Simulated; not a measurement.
# Ti2Ca2S2C2, a composed functional: a self-consistent calculation at fixed positions

Program: an electronic-structure code (development build), plane waves with its own PAW datasets. The cell is a known structure type with other elements put in, at an estimated volume. It was generated, and needn't be a real material.

## Input

Lengths are in Å, energies in eV and positions fractional. Keys for the starting density, mixing and convergence are left out.

```yaml
crystal:
  lattice:
    - [1.89796445, 3.28736952, 0.0]
    - [-1.89796445, 3.28736952, 0.0]
    - [0.0, 0.0, 11.48217999]
  atoms:
    - { symbol: Ti, position: [0.0, 0.0, 0.44016] }
    - { symbol: Ti, position: [0.0, 0.0, 0.94016] }
    - { symbol: Ca, position: [0.33333, 0.33334, 0.70707] }
    - { symbol: Ca, position: [0.66667, 0.66666, 0.20707] }
    - { symbol: S, position: [0.66667, 0.66666, 0.52821] }
    - { symbol: S, position: [0.33333, 0.33334, 0.02821] }
    - { symbol: C, position: [0.0, 0.0, 0.2756] }
    - { symbol: C, position: [0.0, 0.0, 0.7756] }
kpoints:
  mp_grid: { grid: [6, 6, 2], shift: [0.0, 0.0, 0.0] }
magnetization:
  spin_polarized: false
scf:
  occupations: { method: fermi_dirac }
  lower_state_search: "off"
hamiltonian:
  pseudopotentials: { kind: paw }
  xc:
    exchange: { pbe: { weight: 1.0, kappa: 0.704, mu: 0.1461 } }
    correlation: pbe
basis:
  ecutwfc: 420
```

## Result

- Free energy: -10817.3405 eV per cell, -1352.1676 eV per atom (its zero depends on the PAW datasets)
- Energy extrapolated to zero smearing: -10817.3283 eV per cell
- Valence electrons: 64
- k-points at the start of the run: 14
- Spin: not polarised

Electrons near each atom are the smooth valence density's integral over a sphere (radii in Å: Ti 1.40, Ca 1.40, S 1.32, C 1.06). The spheres may overlap, only waves up to 11 Å⁻¹ are summed, and the values aren't ionic charges.

| Atom | Electrons |
|---|---|
| Ti 1 | 11.26 |
| Ti 2 | 11.26 |
| Ca 3 | 8.71 |
| Ca 4 | 8.71 |
| S 5 | 5.49 |
| S 6 | 5.49 |
| C 7 | 3.72 |
| C 8 | 3.72 |

Long-wave Fourier components of the smooth valence density, as its integral over the cell times exp(-iG·r), in electrons:

| h k l | d, Å | Re | Im |
|---|---|---|---|
| 0 0 2 | 5.741 | 2.69 | 4.50 |
| 1 1 0 | 3.287 | 12.0 | 0.00 |
| 0 1 0 | 3.287 | 12.0 | 0.00 |
| 1 0 0 | 3.287 | 12.0 | 0.00 |
| 1 1 1 | 3.160 | -8.96 | 2.22 |
| 1 1 -1 | 3.160 | 8.96 | 2.22 |
| 0 1 1 | 3.160 | 8.96 | -2.22 |
| 0 1 -1 | 3.160 | -8.96 | -2.22 |
| 1 0 1 | 3.160 | 8.96 | -2.22 |
| 1 0 -1 | 3.160 | -8.96 | -2.22 |
| 0 0 4 | 2.870 | 13.3 | 17.4 |
| 0 1 2 | 2.853 | 8.24 | 14.6 |
| 0 1 -2 | 2.853 | 8.24 | -14.6 |
| 1 1 2 | 2.853 | 8.24 | 14.6 |

This state isn't known to be the ground state.
